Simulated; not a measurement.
# C2Te6Sb3Y, revPBE: a self-consistent calculation at fixed positions

Program: an electronic-structure code (development build), plane waves with its own PAW datasets. The cell is a stack of two films. It was generated, and needn't be a real material.

## Input

Lengths are in Å, energies in eV and positions fractional. Keys for the starting density, mixing and convergence are left out.

```yaml
crystal:
  lattice:
    - [4.650839, 0.002445, 0.052743]
    - [0.002445, 4.69295, -0.007259]
    - [0.164128, -0.022588, 14.621821]
  atoms:
    - { symbol: C, position: [0.439284, 0.695661, 0.23477] }
    - { symbol: C, position: [0.390202, 0.708154, 0.549305] }
    - { symbol: Te, position: [0.397861, 0.194014, 0.081551] }
    - { symbol: Te, position: [0.392881, 0.226775, 0.390472] }
    - { symbol: Te, position: [0.893048, 0.704659, 0.073135] }
    - { symbol: Te, position: [0.921289, 0.706164, 0.397896] }
    - { symbol: Te, position: [0.90575, 0.216003, 0.234544] }
    - { symbol: Te, position: [0.88906, 0.207453, 0.544994] }
    - { symbol: Sb, position: [0.169467, 0.586938, 0.728883] }
    - { symbol: Sb, position: [0.635083, 0.589775, 0.898003] }
    - { symbol: Sb, position: [0.12197, 0.112875, 0.894801] }
    - { symbol: "Y", position: [0.626499, 0.11477, 0.729701] }
kpoints:
  mp_grid: { grid: [4, 4, 2], shift: [0.5, 0.0, 0.0] }
magnetization:
  spin_polarized: false
scf:
  occupations: { method: fermi_dirac }
  lower_state_search: "off"
hamiltonian:
  pseudopotentials: { kind: paw }
  xc: revpbe
basis:
  ecutwfc: 420
```

## Result

- Free energy: -65734.2358 eV per cell, -5477.8530 eV per atom (its zero depends on the PAW datasets)
- Energy extrapolated to zero smearing: -65734.0595 eV per cell
- Valence electrons: 160
- k-points at the start of the run: 16
- Spin: not polarised

Electrons near each atom are the smooth valence density's integral over a sphere (radii in Å: C 1.06, Te 1.40, Sb 1.40, Y 1.40). The spheres may overlap, only waves up to 11 Å⁻¹ are summed, and the values aren't ionic charges.

| Atom | Electrons |
|---|---|
| C 1 | 2.97 |
| C 2 | 3.00 |
| Te 3 | 13.93 |
| Te 4 | 13.88 |
| Te 5 | 13.95 |
| Te 6 | 13.87 |
| Te 7 | 13.88 |
| Te 8 | 13.97 |
| Sb 9 | 13.05 |
| Sb 10 | 13.01 |
| Sb 11 | 12.99 |
| Y 12 | 8.81 |

Long-wave Fourier components of the smooth valence density, as its integral over the cell times exp(-iG·r), in electrons:

| h k l | d, Å | Re | Im |
|---|---|---|---|
| 0 0 1 | 14.619 | 6.15 | -4.99 |
| 0 0 2 | 7.309 | 5.54 | 10.9 |
| 0 0 3 | 4.873 | -2.96 | -17.0 |
| 0 1 0 | 4.693 | -2.02 | -18.5 |
| 1 0 0 | 4.650 | 16.4 | 6.04 |
| 0 1 -1 | 4.472 | 7.14 | 12.1 |
| 0 1 1 | 4.464 | -8.33 | 1.64 |
| 1 0 1 | 4.460 | 0.04 | -6.38 |
| 1 0 -1 | 4.403 | -13.6 | 2.05 |
| 1 0 2 | 3.964 | 3.91 | 2.65 |
| 0 1 -2 | 3.955 | 7.66 | 5.38 |
| 0 1 2 | 3.943 | -0.78 | -1.16 |
| 1 0 -2 | 3.884 | -3.60 | 7.92 |
| 0 0 4 | 3.655 | -12.1 | 1.28 |

This state isn't known to be the ground state.
